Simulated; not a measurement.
# Ag12Nd, r2SCAN: a self-consistent calculation at fixed positions

Program: an electronic-structure code (development build), plane waves with its own PAW datasets. The cell is a known structure type with other elements put in, at an estimated volume. It was generated, and needn't be a real material.

## Input

Lengths are in Å, energies in eV and positions fractional. Keys for the starting density, mixing and convergence are left out.

```yaml
crystal:
  lattice:
    - [0.0, 0.0, 5.454946]
    - [4.967897, -4.967897, 2.727473]
    - [4.967897, 4.967897, -2.727473]
  atoms:
    - { symbol: Ag, position: [0.5, 0.781, 0.781] }
    - { symbol: Ag, position: [0.281, 0.219, 0.781] }
    - { symbol: Ag, position: [0.5, 0.219, 0.219] }
    - { symbol: Ag, position: [0.719, 0.781, 0.219] }
    - { symbol: Ag, position: [0.5, 0.0, 0.5] }
    - { symbol: Ag, position: [0.5, 0.5, 0.0] }
    - { symbol: Ag, position: [0.0, 0.0, 0.5] }
    - { symbol: Ag, position: [0.0, 0.5, 0.0] }
    - { symbol: Nd, position: [0.0, 0.0, 0.0] }
    - { symbol: Ag, position: [0.0, 0.349, 0.349] }
    - { symbol: Ag, position: [0.349, 0.651, 0.349] }
    - { symbol: Ag, position: [0.0, 0.651, 0.651] }
    - { symbol: Ag, position: [0.651, 0.349, 0.651] }
kpoints:
  mp_grid: { grid: [4, 3, 3], shift: [0.5, 0.5, 0.5] }
magnetization:
  spin_polarized: false
scf:
  occupations: { method: fermi_dirac }
  lower_state_search: standard
hamiltonian:
  pseudopotentials: { kind: paw }
  xc: r2scan
basis:
  ecutwfc: 500
```

## Result

- Free energy: -98589.9411 eV per cell, -7583.8416 eV per atom (its zero depends on the PAW datasets)
- Energy extrapolated to zero smearing: -98589.6874 eV per cell
- Valence electrons: 242
- k-points at the start of the run: 12
- Spin: not polarised

Electrons near each atom are the smooth valence density's integral over a sphere (radii in Å: Ag 1.40, Nd 1.40). The spheres may overlap, only waves up to 11 Å⁻¹ are summed, and the values aren't ionic charges.

| Atom | Electrons |
|---|---|
| Ag 1 | 18.04 |
| Ag 2 | 18.04 |
| Ag 3 | 18.04 |
| Ag 4 | 18.04 |
| Ag 5 | 18.12 |
| Ag 6 | 18.12 |
| Ag 7 | 18.11 |
| Ag 8 | 18.11 |
| Nd 9 | 11.36 |
| Ag 10 | 17.97 |
| Ag 11 | 17.97 |
| Ag 12 | 17.97 |
| Ag 13 | 17.97 |

Long-wave Fourier components of the smooth valence density, as its integral over the cell times exp(-iG·r), in electrons:

| h k l | d, Å | Re | Im |
|---|---|---|---|
| 0 0 1 | 7.026 | -15.5 | 0.00 |
| 0 1 0 | 7.026 | -15.5 | 0.00 |
| 0 1 1 | 4.968 | -30.3 | 0.00 |
| 0 1 -1 | 4.968 | -30.3 | 0.00 |
| 1 0 0 | 4.782 | -15.0 | 0.00 |
| 1 0 -1 | 4.782 | -15.0 | 0.00 |
| 1 1 0 | 4.782 | -15.0 | 0.00 |
| 1 1 -1 | 4.782 | -15.0 | 0.00 |
| 0 0 2 | 3.513 | -6.12 | 0.00 |
| 0 2 0 | 3.513 | -6.12 | 0.00 |
| 1 0 1 | 3.445 | 2.74 | 0.00 |
| 1 0 -2 | 3.445 | 2.74 | 0.00 |
| 1 1 1 | 3.445 | 2.75 | 0.00 |
| 1 1 -2 | 3.445 | 2.74 | 0.00 |

This state isn't known to be the ground state.
